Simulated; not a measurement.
# Sn2LaNi2, PBE with spin-orbit coupling: a self-consistent calculation at fixed positions

Program: an electronic-structure code (development build), plane waves with its own PAW datasets. The cell is strained, with displaced atoms. It was generated, and needn't be a real material.

## Input

Lengths are in Å, energies in eV and positions fractional. Keys for the starting density, mixing and convergence are left out.

```yaml
crystal:
  lattice:
    - [0.04044, 4.515249, -0.005498]
    - [4.476274, 0.04044, 0.057688]
    - [2.19247, 2.284124, -5.259406]
  atoms:
    - { symbol: Sn, position: [0.381196, 0.363779, 0.232746] }
    - { symbol: Sn, position: [0.598734, 0.5618, 0.773825] }
    - { symbol: La, position: [0.989706, 0.99951, 0.968999] }
    - { symbol: Ni, position: [0.741287, 0.226044, 0.530404] }
    - { symbol: Ni, position: [0.229794, 0.70109, 0.535525] }
kpoints:
  mp_grid: { grid: [4, 4, 4], shift: [0.0, 0.5, 0.0] }
magnetization:
  noncollinear: true
  spin_orbit: true
scf:
  occupations: { method: cold, width: 0.0227 }
hamiltonian:
  pseudopotentials: { kind: paw_fr }
  xc: pbe
basis:
  ecutwfc: 420
```

## Result

- Free energy: -29989.2928 eV per cell, -5997.8586 eV per atom (its zero depends on the PAW datasets)
- Energy extrapolated to zero smearing: -29989.2929 eV per cell
- Valence electrons: 75
- k-points at the start of the run: 32
- Spin: spinor wavefunctions, with every site's spin moment under 0.01 μB

Electrons near each atom are the smooth valence density's integral over a sphere (radii in Å: Sn 1.40, La 1.40, Ni 1.38). The spheres may overlap, only waves up to 11 Å⁻¹ are summed, and the values aren't ionic charges.

| Atom | Electrons |
|---|---|
| Sn 1 | 12.50 |
| Sn 2 | 12.67 |
| La 3 | 8.21 |
| Ni 4 | 17.53 |
| Ni 5 | 17.50 |

Long-wave Fourier components of the smooth valence density, as its integral over the cell times exp(-iG·r), in electrons:

| h k l | d, Å | Re | Im |
|---|---|---|---|
| 0 0 1 | 5.284 | -21.6 | 8.17 |
| 0 1 0 | 4.159 | -12.4 | -4.42 |
| 1 0 1 | 4.156 | -9.55 | 1.05 |
| 1 0 0 | 4.148 | -8.62 | -0.50 |
| 0 1 1 | 4.083 | -5.69 | -1.71 |
| 1 1 1 | 3.207 | -7.13 | 2.68 |
| 1 -1 0 | 3.150 | -6.66 | 1.22 |
| 0 1 -1 | 2.803 | 12.7 | 2.21 |
| 1 0 2 | 2.781 | 12.1 | 1.69 |
| 1 0 -1 | 2.774 | 10.0 | -0.19 |
| 1 1 0 | 2.762 | 31.8 | 9.54 |
| 0 1 2 | 2.734 | 11.2 | 3.33 |
| 1 -1 1 | 2.729 | 30.3 | -8.48 |
| 1 1 2 | 2.722 | 28.5 | -1.04 |

This state isn't known to be the ground state.
